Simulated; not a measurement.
# Sb2Nb6, a composed functional: a self-consistent calculation at fixed positions

Program: an electronic-structure code (development build), plane waves with its own PAW datasets. The cell matches entry 1538075 of the Crystallography Open Database, at 0.991 times its volume per atom.

## Input

Lengths are in Å, energies in eV and positions fractional. Keys for the starting density, mixing and convergence are left out.

```yaml
crystal:
  lattice:
    - [5.249214, 0.0, 0.0]
    - [0.0, 5.249214, 0.0]
    - [0.0, 0.0, 5.249214]
  atoms:
    - { symbol: Sb, position: [0.0, 0.0, 0.0] }
    - { symbol: Sb, position: [0.5, 0.5, 0.5] }
    - { symbol: Nb, position: [0.25, 0.0, 0.5] }
    - { symbol: Nb, position: [0.5, 0.75, 0.0] }
    - { symbol: Nb, position: [0.75, 0.0, 0.5] }
    - { symbol: Nb, position: [0.5, 0.25, 0.0] }
    - { symbol: Nb, position: [0.0, 0.5, 0.75] }
    - { symbol: Nb, position: [0.0, 0.5, 0.25] }
kpoints:
  mp_grid: { grid: [4, 4, 4], shift: [0.5, 0.5, 0.5] }
magnetization:
  spin_polarized: false
scf:
  occupations: { method: fermi_dirac }
  lower_state_search: "off"
hamiltonian:
  pseudopotentials: { kind: paw }
  xc: { exchange: { pbe: 0.73, rpw86: 0.27 }, correlation: pbe }
basis:
  ecutwfc: 420
```

## Result

- Free energy: -40376.7555 eV per cell, -5047.0944 eV per atom (its zero depends on the PAW datasets)
- Energy extrapolated to zero smearing: -40376.6816 eV per cell
- Valence electrons: 108
- k-points at the start of the run: 4
- Spin: not polarised

Electrons near each atom are the smooth valence density's integral over a sphere (radii in Å: Sb 1.40, Nb 1.40). The spheres may overlap, only waves up to 11 Å⁻¹ are summed, and the values aren't ionic charges.

| Atom | Electrons |
|---|---|
| Sb 1 | 13.45 |
| Sb 2 | 13.45 |
| Nb 3 | 11.53 |
| Nb 4 | 11.53 |
| Nb 5 | 11.53 |
| Nb 6 | 11.53 |
| Nb 7 | 11.53 |
| Nb 8 | 11.53 |

Long-wave Fourier components of the smooth valence density, as its integral over the cell times exp(-iG·r), in electrons:

| h k l | d, Å | Re | Im |
|---|---|---|---|
| 0 1 1 | 3.712 | 3.92 | 0.00 |
| 0 1 -1 | 3.712 | 3.92 | 0.00 |
| 1 0 1 | 3.712 | 3.92 | 0.00 |
| 1 0 -1 | 3.712 | 3.92 | 0.00 |
| 1 1 0 | 3.712 | 3.92 | 0.00 |
| 1 -1 0 | 3.712 | 3.92 | 0.00 |
| 0 0 2 | 2.625 | 27.4 | 0.00 |
| 0 2 0 | 2.625 | 27.4 | 0.00 |
| 2 0 0 | 2.625 | 27.4 | 0.00 |
| 0 1 2 | 2.348 | 19.4 | 0.00 |
| 0 1 -2 | 2.348 | 19.4 | 0.00 |
| 0 2 1 | 2.348 | -19.4 | 0.00 |
| 0 2 -1 | 2.348 | -19.4 | 0.00 |
| 1 0 2 | 2.348 | -19.4 | 0.00 |

This state isn't known to be the ground state.
